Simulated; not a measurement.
# Ge8Mo4, PBE: a self-consistent calculation at fixed positions

Program: an electronic-structure code (development build), plane waves with its own PAW datasets. The cell is strained, with displaced atoms. It was generated, and needn't be a real material.

## Input

Lengths are in Å, energies in eV and positions fractional. Keys for the starting density, mixing and convergence are left out.

```yaml
crystal:
  lattice:
    - [6.642573, -0.034692, -0.098419]
    - [-0.018875, 3.484708, 0.004151]
    - [-0.133159, 0.010323, 8.832764]
  atoms:
    - { symbol: Ge, position: [0.880968, 0.247982, 0.035981] }
    - { symbol: Ge, position: [0.652123, 0.732543, 0.544337] }
    - { symbol: Ge, position: [0.393036, 0.249943, 0.467524] }
    - { symbol: Ge, position: [0.133966, 0.761122, 0.962663] }
    - { symbol: Mo, position: [0.282024, 0.256807, 0.161293] }
    - { symbol: Mo, position: [0.251931, 0.760632, 0.660206] }
    - { symbol: Mo, position: [0.772355, 0.269424, 0.317559] }
    - { symbol: Mo, position: [0.729739, 0.699033, 0.830507] }
    - { symbol: Ge, position: [0.926908, 0.275122, 0.659482] }
    - { symbol: Ge, position: [0.562171, 0.733258, 0.134052] }
    - { symbol: Ge, position: [0.453385, 0.236017, 0.874267] }
    - { symbol: Ge, position: [0.070296, 0.750382, 0.3521] }
kpoints:
  mp_grid: { grid: [3, 5, 2], shift: [0.5, 0.0, 0.5] }
magnetization:
  spin_polarized: false
scf:
  occupations: { method: fermi_dirac }
  lower_state_search: "off"
hamiltonian:
  pseudopotentials: { kind: paw }
  xc: pbe
basis:
  ecutwfc: 420
```

## Result

- Free energy: -54184.0032 eV per cell, -4515.3336 eV per atom (its zero depends on the PAW datasets)
- Energy extrapolated to zero smearing: -54183.9390 eV per cell
- Valence electrons: 168
- k-points at the start of the run: 15
- Spin: not polarised

Electrons near each atom are the smooth valence density's integral over a sphere (radii in Å: Ge 1.40, Mo 1.40). The spheres may overlap, only waves up to 11 Å⁻¹ are summed, and the values aren't ionic charges.

| Atom | Electrons |
|---|---|
| Ge 1 | 13.19 |
| Ge 2 | 13.21 |
| Ge 3 | 13.12 |
| Ge 4 | 13.16 |
| Mo 5 | 12.64 |
| Mo 6 | 12.49 |
| Mo 7 | 12.61 |
| Mo 8 | 12.82 |
| Ge 9 | 13.00 |
| Ge 10 | 13.09 |
| Ge 11 | 13.08 |
| Ge 12 | 12.92 |

Long-wave Fourier components of the smooth valence density, as its integral over the cell times exp(-iG·r), in electrons:

| h k l | d, Å | Re | Im |
|---|---|---|---|
| 0 0 1 | 8.830 | 4.03 | 0.61 |
| 1 0 0 | 6.640 | -2.99 | 3.02 |
| 1 0 -1 | 5.385 | 4.47 | -0.50 |
| 1 0 1 | 5.232 | -0.56 | -1.57 |
| 0 0 2 | 4.415 | 9.97 | -2.78 |
| 1 0 -2 | 3.728 | -2.99 | -5.14 |
| 1 0 2 | 3.627 | -5.53 | -1.77 |
| 0 1 0 | 3.485 | -5.82 | -0.38 |
| 2 0 0 | 3.320 | -5.89 | 2.83 |
| 0 1 1 | 3.244 | -5.61 | -3.21 |
| 0 1 -1 | 3.239 | 8.08 | -1.77 |
| 2 0 -1 | 3.139 | 10.3 | 0.24 |
| 1 -1 0 | 3.099 | -2.11 | -7.69 |
| 2 0 1 | 3.078 | -2.58 | -2.61 |

This state isn't known to be the ground state.
